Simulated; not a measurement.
# Ti4C2S2, r2SCAN: a self-consistent calculation at fixed positions

Program: an electronic-structure code (development build), plane waves with its own PAW datasets. The cell is a slab in vacuum. It was generated, and needn't be a real material.

## Input

Lengths are in Å, energies in eV and positions fractional. Keys for the starting density, mixing and convergence are left out.

```yaml
crystal:
  lattice:
    - [3.309625, 0.0, 0.0]
    - [-1.700988, -11.668595, 0.0]
    - [0.0, 0.0, 12.173131]
  atoms:
    - { symbol: Ti, position: [0.679643, 0.058216, 0.174253], spin: 1.0 }
    - { symbol: Ti, position: [0.946325, 0.559594, 0.137226], spin: 1.0 }
    - { symbol: Ti, position: [0.36665, 0.393437, 0.024139], spin: 1.0 }
    - { symbol: Ti, position: [0.072427, 0.847311, 0.203439], spin: 1.0 }
    - { symbol: C, position: [0.158141, 0.981575, 0.083361] }
    - { symbol: C, position: [0.368593, 0.450871, 0.193976] }
    - { symbol: S, position: [0.794523, 0.230121, 0.059149] }
    - { symbol: S, position: [0.533039, 0.731288, 0.095362] }
kpoints:
  mp_grid: { grid: [6, 2, 1], shift: [0.0, 0.0, 0.0] }
magnetization:
  spin_polarized: true
scf:
  occupations: { method: fermi_dirac }
hamiltonian:
  pseudopotentials: { kind: paw }
  xc: r2scan
basis:
  ecutwfc: 500
```

## Result

- Free energy: -12328.3894 eV per cell, -1541.0487 eV per atom (its zero depends on the PAW datasets)
- Energy extrapolated to zero smearing: -12328.3555 eV per cell
- Valence electrons: 68
- k-points at the start of the run: 8
- Spin: collinear
- Total spin moment of the cell: about 1.9 μB

Electrons near each atom are the smooth valence density's integral over a sphere (radii in Å: Ti 1.40, C 1.06, S 1.32). The spheres may overlap, only waves up to 11 Å⁻¹ are summed, and the values aren't ionic charges. The spin moments are the program's own, from other spheres that don't overlap.

| Atom | Electrons | Spin moment, μB |
|---|---|---|
| Ti 1 | 10.77 | 0.29 |
| Ti 2 | 10.78 | 0.37 |
| Ti 3 | 10.70 | -0.45 |
| Ti 4 | 10.77 | 0.72 |
| C 5 | 3.47 | -0.19 |
| C 6 | 3.46 | 0.16 |
| S 7 | 5.29 | 0.04 |
| S 8 | 5.35 | -0.03 |

Long-wave Fourier components of the smooth valence density, as the integral over the cell of the density times exp(-iG·r), in electrons:

| h k l | d, Å | Re | Im |
|---|---|---|---|
| 0 0 1 | 12.173 | 42.4 | -42.6 |
| 0 1 0 | 11.669 | -2.15 | 1.59 |
| 0 1 1 | 8.424 | 0.89 | -8.14 |
| 0 1 -1 | 8.424 | -13.7 | 0.37 |
| 0 0 2 | 6.087 | -1.60 | -41.0 |
| 0 2 0 | 5.834 | 11.0 | 6.47 |
| 0 1 2 | 5.396 | -7.34 | -11.7 |
| 0 1 -2 | 5.396 | -15.6 | -12.0 |
| 0 2 1 | 5.261 | 6.21 | -5.30 |
| 0 2 -1 | 5.261 | 4.22 | 13.6 |
| 0 2 2 | 4.212 | -8.24 | -5.47 |
| 0 2 -2 | 4.212 | -2.00 | 12.3 |
| 0 0 3 | 4.058 | -17.1 | -10.8 |
| 0 3 0 | 3.889 | -3.45 | -6.62 |

This state isn't known to be the ground state.
